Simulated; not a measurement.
# Al16N15C, r2SCAN: a self-consistent calculation at fixed positions

Program: an electronic-structure code (development build), plane waves with its own PAW datasets. The cell is a crystal's, with a point defect. It was generated, and needn't be a real material.

## Input

Lengths are in Å, energies in eV and positions fractional. Keys for the starting density, mixing and convergence are left out.

```yaml
crystal:
  lattice:
    - [6.27419718, 0.0, 0.0]
    - [-3.13709859, 5.43361414, 0.0]
    - [0.0, 0.0, 10.13282844]
  atoms:
    - { symbol: Al, position: [0.166666667, 0.833333333, 0.0] }
    - { symbol: Al, position: [0.166666667, 0.833333333, 0.5] }
    - { symbol: Al, position: [0.166666667, 0.333333333, 0.0] }
    - { symbol: Al, position: [0.166666667, 0.333333333, 0.5] }
    - { symbol: Al, position: [0.666666667, 0.833333333, 0.0] }
    - { symbol: Al, position: [0.666666667, 0.833333333, 0.5] }
    - { symbol: Al, position: [0.666666667, 0.333333333, 0.0] }
    - { symbol: Al, position: [0.666666667, 0.333333333, 0.5] }
    - { symbol: Al, position: [0.333333333, 0.666666667, 0.25] }
    - { symbol: Al, position: [0.333333333, 0.666666667, 0.75] }
    - { symbol: Al, position: [0.333333333, 0.166666667, 0.25] }
    - { symbol: Al, position: [0.333333333, 0.166666667, 0.75] }
    - { symbol: Al, position: [0.833333333, 0.666666667, 0.25] }
    - { symbol: Al, position: [0.833333333, 0.666666667, 0.75] }
    - { symbol: Al, position: [0.833333333, 0.166666667, 0.25] }
    - { symbol: Al, position: [0.833333333, 0.166666667, 0.75] }
    - { symbol: "N", position: [0.166666667, 0.833333333, 0.1895] }
    - { symbol: "N", position: [0.166666667, 0.833333333, 0.6895] }
    - { symbol: "N", position: [0.166666667, 0.333333333, 0.1895] }
    - { symbol: "N", position: [0.166666667, 0.333333333, 0.6895] }
    - { symbol: "N", position: [0.666666667, 0.833333333, 0.1895] }
    - { symbol: "N", position: [0.666666667, 0.833333333, 0.6895] }
    - { symbol: "N", position: [0.666666667, 0.333333333, 0.1895] }
    - { symbol: "N", position: [0.666666667, 0.333333333, 0.6895] }
    - { symbol: "N", position: [0.333333333, 0.666666667, 0.4395] }
    - { symbol: "N", position: [0.333333333, 0.666666667, 0.9395] }
    - { symbol: "N", position: [0.333333333, 0.166666667, 0.4395] }
    - { symbol: "N", position: [0.333333333, 0.166666667, 0.9395] }
    - { symbol: "N", position: [0.833333333, 0.666666667, 0.4395] }
    - { symbol: "N", position: [0.833333333, 0.666666667, 0.9395] }
    - { symbol: "N", position: [0.833333333, 0.166666667, 0.4395] }
    - { symbol: C, position: [0.833333333, 0.166666667, 0.9395] }
kpoints:
  mp_grid: { grid: [4, 4, 2], shift: [0.0, 0.0, 0.0] }
magnetization:
  spin_polarized: true
  initial_magnetization: 1.0
scf:
  occupations: { method: gaussian, width: 0.037 }
hamiltonian:
  pseudopotentials: { kind: paw }
  xc: r2scan
basis:
  ecutwfc: 500
```

## Result

- Free energy: -14717.1270 eV per cell, -459.9102 eV per atom (its zero depends on the PAW datasets)
- Energy extrapolated to zero smearing: -14717.1233 eV per cell
- Valence electrons: 127
- k-points at the start of the run: 8
- Spin: collinear
- Total spin moment of the cell: about -1.0 μB

Electrons near each atom are the smooth valence density's integral over a sphere (radii in Å: Al 1.40, N 1.02, C 1.06). The spheres may overlap, only waves up to 11 Å⁻¹ are summed, and the values aren't ionic charges. The spin moments are the program's own, from other spheres that don't overlap.

| Atom | Electrons | Spin moment, μB |
|---|---|---|
| Al 1 | 3.26 | 0.00 |
| Al 2 | 3.26 | 0.00 |
| Al 3 | 3.28 | -0.01 |
| Al 4 | 3.26 | 0.00 |
| Al 5 | 3.28 | -0.01 |
| Al 6 | 3.26 | 0.00 |
| Al 7 | 3.28 | -0.01 |
| Al 8 | 3.26 | 0.00 |
| Al 9 | 3.26 | 0.00 |
| Al 10 | 3.26 | 0.00 |
| Al 11 | 3.26 | 0.00 |
| Al 12 | 3.26 | 0.00 |
| Al 13 | 3.26 | 0.00 |
| Al 14 | 3.26 | 0.00 |
| Al 15 | 3.26 | 0.00 |
| Al 16 | 3.29 | -0.01 |
| N 17 | 5.17 | 0.00 |
| N 18 | 5.17 | 0.00 |
| N 19 | 5.17 | -0.02 |
| N 20 | 5.17 | -0.02 |
| N 21 | 5.17 | -0.02 |
| N 22 | 5.17 | -0.02 |
| N 23 | 5.17 | -0.02 |
| N 24 | 5.17 | -0.02 |
| N 25 | 5.17 | -0.01 |
| N 26 | 5.16 | -0.06 |
| N 27 | 5.17 | -0.01 |
| N 28 | 5.16 | -0.06 |
| N 29 | 5.17 | -0.01 |
| N 30 | 5.16 | -0.06 |
| N 31 | 5.17 | 0.00 |
| C 32 | 4.12 | -0.35 |

Long-wave Fourier components of the smooth valence density, as its integral over the cell times exp(-iG·r), in electrons:

| h k l | d, Å | Re | Im |
|---|---|---|---|
| 0 0 1 | 10.133 | -0.91 | -0.36 |
| 1 0 0 | 5.434 | -0.48 | -0.83 |
| 1 -1 0 | 5.434 | 0.48 | -0.83 |
| 0 1 0 | 5.434 | -0.48 | 0.83 |
| 0 0 2 | 5.066 | -0.72 | -0.68 |
| 1 0 1 | 4.789 | -0.14 | -0.95 |
| 1 0 -1 | 4.789 | -0.75 | -0.60 |
| 1 -1 1 | 4.789 | 0.75 | -0.60 |
| 1 -1 -1 | 4.789 | 0.14 | -0.95 |
| 0 1 1 | 4.789 | -0.75 | 0.60 |
| 0 1 -1 | 4.789 | -0.14 | 0.95 |
| 1 0 2 | 3.705 | 0.23 | -0.96 |
| 1 0 -2 | 3.705 | -0.94 | -0.28 |
| 0 1 2 | 3.705 | -0.94 | 0.28 |

This state isn't known to be the ground state.
